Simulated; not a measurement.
# Ag2EuSi2, PBE: a self-consistent calculation at fixed positions

Program: an electronic-structure code (development build), plane waves with its own PAW datasets. The cell matches entry 2310072 of the Crystallography Open Database, at 0.995 times its volume per atom.

## Input

Lengths are in Å, energies in eV and positions fractional. Keys for the starting density, mixing and convergence are left out.

```yaml
crystal:
  lattice:
    - [0.0, 4.162923, 0.0]
    - [4.162923, 0.0, 0.0]
    - [2.081461, 2.081461, -5.560547]
  atoms:
    - { symbol: Ag, position: [0.75, 0.25, 0.5] }
    - { symbol: Ag, position: [0.25, 0.75, 0.5] }
    - { symbol: Eu, position: [0.0, 0.0, 0.0] }
    - { symbol: Si, position: [0.378, 0.378, 0.244] }
    - { symbol: Si, position: [0.622, 0.622, 0.756] }
kpoints:
  mp_grid: { grid: [5, 5, 3], shift: [0.5, 0.5, 0.0] }
magnetization:
  spin_polarized: false
scf:
  occupations: { method: fermi_dirac }
  lower_state_search: "off"
hamiltonian:
  pseudopotentials: { kind: paw }
  xc: pbe
basis:
  ecutwfc: 420
```

## Result

- Free energy: -25214.1485 eV per cell, -5042.8297 eV per atom (its zero depends on the PAW datasets)
- Energy extrapolated to zero smearing: -25213.7209 eV per cell
- Valence electrons: 63
- k-points at the start of the run: 24
- Spin: not polarised

Electrons near each atom are the smooth valence density's integral over a sphere (radii in Å: Ag 1.40, Eu 1.40, Si 1.40). The spheres may overlap, only waves up to 11 Å⁻¹ are summed, and the values aren't ionic charges.

| Atom | Electrons |
|---|---|
| Ag 1 | 18.33 |
| Ag 2 | 18.33 |
| Eu 3 | 14.69 |
| Si 4 | 3.41 |
| Si 5 | 3.41 |

Long-wave Fourier components of the smooth valence density, as the integral over the cell of the density times exp(-iG·r), in electrons:

| h k l | d, Å | Re | Im |
|---|---|---|---|
| 0 0 1 | 5.561 | -19.2 | 0.00 |
| 0 1 0 | 3.899 | 8.97 | 0.00 |
| 0 1 1 | 3.899 | 8.97 | 0.00 |
| 1 0 0 | 3.899 | 8.97 | 0.00 |
| 1 0 1 | 3.899 | 8.97 | 0.00 |
| 1 1 1 | 2.944 | -13.5 | 0.00 |
| 1 -1 0 | 2.944 | -13.5 | 0.00 |
| 0 0 2 | 2.780 | 30.9 | 0.00 |
| 0 1 2 | 2.768 | 9.98 | 0.00 |
| 0 1 -1 | 2.768 | 9.98 | 0.00 |
| 1 0 2 | 2.768 | 9.98 | 0.00 |
| 1 0 -1 | 2.768 | 9.98 | 0.00 |
| 1 1 0 | 2.602 | 30.8 | 0.00 |
| 1 1 2 | 2.602 | 30.8 | 0.00 |

This state isn't known to be the ground state. Spin polarisation was switched off, and a magnetic state may lie much lower.
